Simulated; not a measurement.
# Nb2Ni6, PBEsol with spin-orbit coupling: a self-consistent calculation at fixed positions

Program: an electronic-structure code (development build), plane waves with its own PAW datasets. The cell matches entry 1522733 of the Crystallography Open Database, at 1.003 times its volume per atom.

## Input

Lengths are in Å, energies in eV and positions fractional. Keys for the starting density, mixing and convergence are left out.

```yaml
crystal:
  lattice:
    - [5.115459, 0.0, 0.0]
    - [0.0, 4.25454, 0.0]
    - [0.0, 0.0, 4.54485]
  atoms:
    - { symbol: Nb, position: [0.0, 0.0, 0.667], spin: 1, spin_axis: [0.0, 0.0, 1.0] }
    - { symbol: Nb, position: [0.5, 0.5, 0.333], spin: 1, spin_axis: [0.0, 0.0, 1.0] }
    - { symbol: Ni, position: [0.0, 0.5, 0.333], spin: 2, spin_axis: [0.0, 0.0, 1.0] }
    - { symbol: Ni, position: [0.5, 0.0, 0.667], spin: 2, spin_axis: [0.0, 0.0, 1.0] }
    - { symbol: Ni, position: [0.25, 0.0, 0.167], spin: 2, spin_axis: [0.0, 0.0, 1.0] }
    - { symbol: Ni, position: [0.75, 0.0, 0.167], spin: 2, spin_axis: [0.0, 0.0, 1.0] }
    - { symbol: Ni, position: [0.75, 0.5, 0.833], spin: 2, spin_axis: [0.0, 0.0, 1.0] }
    - { symbol: Ni, position: [0.25, 0.5, 0.833], spin: 2, spin_axis: [0.0, 0.0, 1.0] }
kpoints:
  mp_grid: { grid: [4, 4, 4], shift: [0.0, 0.0, 0.0] }
magnetization:
  noncollinear: true
  spin_orbit: true
scf:
  occupations: { method: methfessel_paxton, width: 0.1537 }
hamiltonian:
  pseudopotentials: { kind: paw_fr }
  xc: pbesol
basis:
  ecutwfc: 420
```

## Result

- Free energy: -43827.0145 eV per cell, -5478.3768 eV per atom (its zero depends on the PAW datasets)
- Energy extrapolated to zero smearing: -43827.0157 eV per cell
- Valence electrons: 134
- k-points at the start of the run: 27
- Spin: spinor wavefunctions, with every site's spin moment under 0.01 μB

Electrons near each atom are the smooth valence density's integral over a sphere (radii in Å: Nb 1.40, Ni 1.38). The spheres may overlap, only waves up to 11 Å⁻¹ are summed, and the values aren't ionic charges.

| Atom | Electrons |
|---|---|
| Nb 1 | 11.60 |
| Nb 2 | 11.60 |
| Ni 3 | 17.98 |
| Ni 4 | 17.98 |
| Ni 5 | 18.01 |
| Ni 6 | 18.01 |
| Ni 7 | 18.01 |
| Ni 8 | 18.01 |

Long-wave Fourier components of the smooth valence density, as its integral over the cell times exp(-iG·r), in electrons:

| h k l | d, Å | Re | Im |
|---|---|---|---|
| 0 0 1 | 4.545 | 6.20 | 0.00 |
| 1 0 1 | 3.398 | 0.00 | -11.6 |
| 1 0 -1 | 3.398 | 0.00 | 11.6 |
| 1 1 0 | 3.271 | -13.5 | 0.00 |
| 1 -1 0 | 3.271 | -13.5 | 0.00 |
| 0 1 1 | 3.106 | 0.00 | -11.9 |
| 0 1 -1 | 3.106 | 0.00 | 11.9 |
| 1 1 1 | 2.655 | 6.94 | 0.00 |
| 1 1 -1 | 2.655 | 6.94 | 0.00 |
| 1 -1 1 | 2.655 | 6.94 | 0.00 |
| 1 -1 -1 | 2.655 | 6.94 | 0.00 |
| 2 0 0 | 2.558 | -13.8 | 0.00 |
| 0 0 2 | 2.272 | -39.4 | 0.00 |
| 2 0 1 | 2.229 | -38.4 | 0.00 |

This state isn't known to be the ground state.
